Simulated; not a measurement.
# C3NH6, r2SCAN: a self-consistent calculation at fixed positions

Program: an electronic-structure code (development build), plane waves with its own PAW datasets. The system is an isolated atom, molecule or cluster in a periodic box.

## Input

Lengths are in Å, energies in eV and positions fractional. Keys for the starting density, mixing and convergence are left out.

```yaml
crystal:
  lattice:
    - [10.753605, 0.0, 0.0]
    - [0.0, 12.031841, 0.0]
    - [0.0, 0.0, 11.220695]
  atoms:
    - { symbol: C, position: [0.420996503, 0.408240728, 0.499063739], spin: 0.0 }
    - { symbol: C, position: [0.47066067, 0.507475477, 0.50476723], spin: 0.0 }
    - { symbol: "N", position: [0.515200776, 0.548023187, 0.62167319], spin: 0.0 }
    - { symbol: C, position: [0.485266768, 0.578692714, 0.39585768], spin: 1.0 }
    - { symbol: H, position: [0.389058824, 0.376637343, 0.413294116], spin: 0.0 }
    - { symbol: H, position: [0.412885536, 0.356129564, 0.5771478], spin: 0.0 }
    - { symbol: H, position: [0.482644906, 0.628089875, 0.628905996], spin: 0.0 }
    - { symbol: H, position: [0.610941176, 0.555666245, 0.614207604], spin: 0.0 }
    - { symbol: H, position: [0.396287155, 0.614794268, 0.371094004], spin: 0.0 }
    - { symbol: H, position: [0.551509778, 0.643870436, 0.413488606], spin: 0.0 }
kpoints:
  mp_grid: { grid: [1, 1, 1], shift: [0.0, 0.0, 0.0] }
magnetization:
  spin_polarized: true
scf:
  occupations: { method: gaussian, width: 0.0487 }
hamiltonian:
  pseudopotentials: { kind: paw }
  xc: r2scan
basis:
  ecutwfc: 500
```

## Result

- Free energy: -1233.7364 eV per cell, -123.3736 eV per atom (its zero depends on the PAW datasets)
- Energy extrapolated to zero smearing: -1233.7364 eV per cell
- Valence electrons: 23
- k-points at the start of the run: 1
- Spin: collinear
- Total spin moment of the cell: about 1.0 μB

Electrons near each atom are the smooth valence density's integral over a sphere (radii in Å: C 1.06, N 1.02, H 0.66). The spheres may overlap, only waves up to 11 Å⁻¹ are summed, and the values aren't ionic charges. The spin moments are the program's own, from other spheres that don't overlap.

| Atom | Electrons | Spin moment, μB |
|---|---|---|
| C 1 | 4.65 | 0.04 |
| C 2 | 4.75 | -0.04 |
| N 3 | 5.42 | 0.02 |
| C 4 | 4.29 | 0.16 |
| H 5 | 0.87 | 0.00 |
| H 6 | 0.88 | 0.00 |
| H 7 | 0.95 | 0.00 |
| H 8 | 0.93 | 0.00 |
| H 9 | 0.87 | 0.00 |
| H 10 | 0.90 | 0.00 |

Long-wave Fourier components of the smooth valence density, as its integral over the cell times exp(-iG·r), in electrons:

| h k l | d, Å | Re | Im |
|---|---|---|---|
| 0 1 0 | 12.032 | -19.4 | 2.24 |
| 0 0 1 | 11.221 | -18.7 | 1.20 |
| 1 0 0 | 10.754 | -20.7 | -3.33 |
| 0 1 1 | 8.206 | 16.1 | -2.44 |
| 0 1 -1 | 8.206 | 15.6 | 0.42 |
| 1 1 0 | 8.018 | 16.0 | 0.13 |
| 1 -1 0 | 8.018 | 19.3 | 4.99 |
| 1 0 1 | 7.764 | 15.8 | 1.85 |
| 1 0 -1 | 7.764 | 17.9 | 4.36 |
| 1 1 1 | 6.524 | -12.0 | -0.09 |
| 1 1 -1 | 6.524 | -13.5 | -2.24 |
| 1 -1 1 | 6.524 | -14.7 | -1.92 |
| 1 -1 -1 | 6.524 | -17.1 | -5.50 |
| 0 2 0 | 6.016 | 11.1 | -3.92 |

This state isn't known to be the ground state.
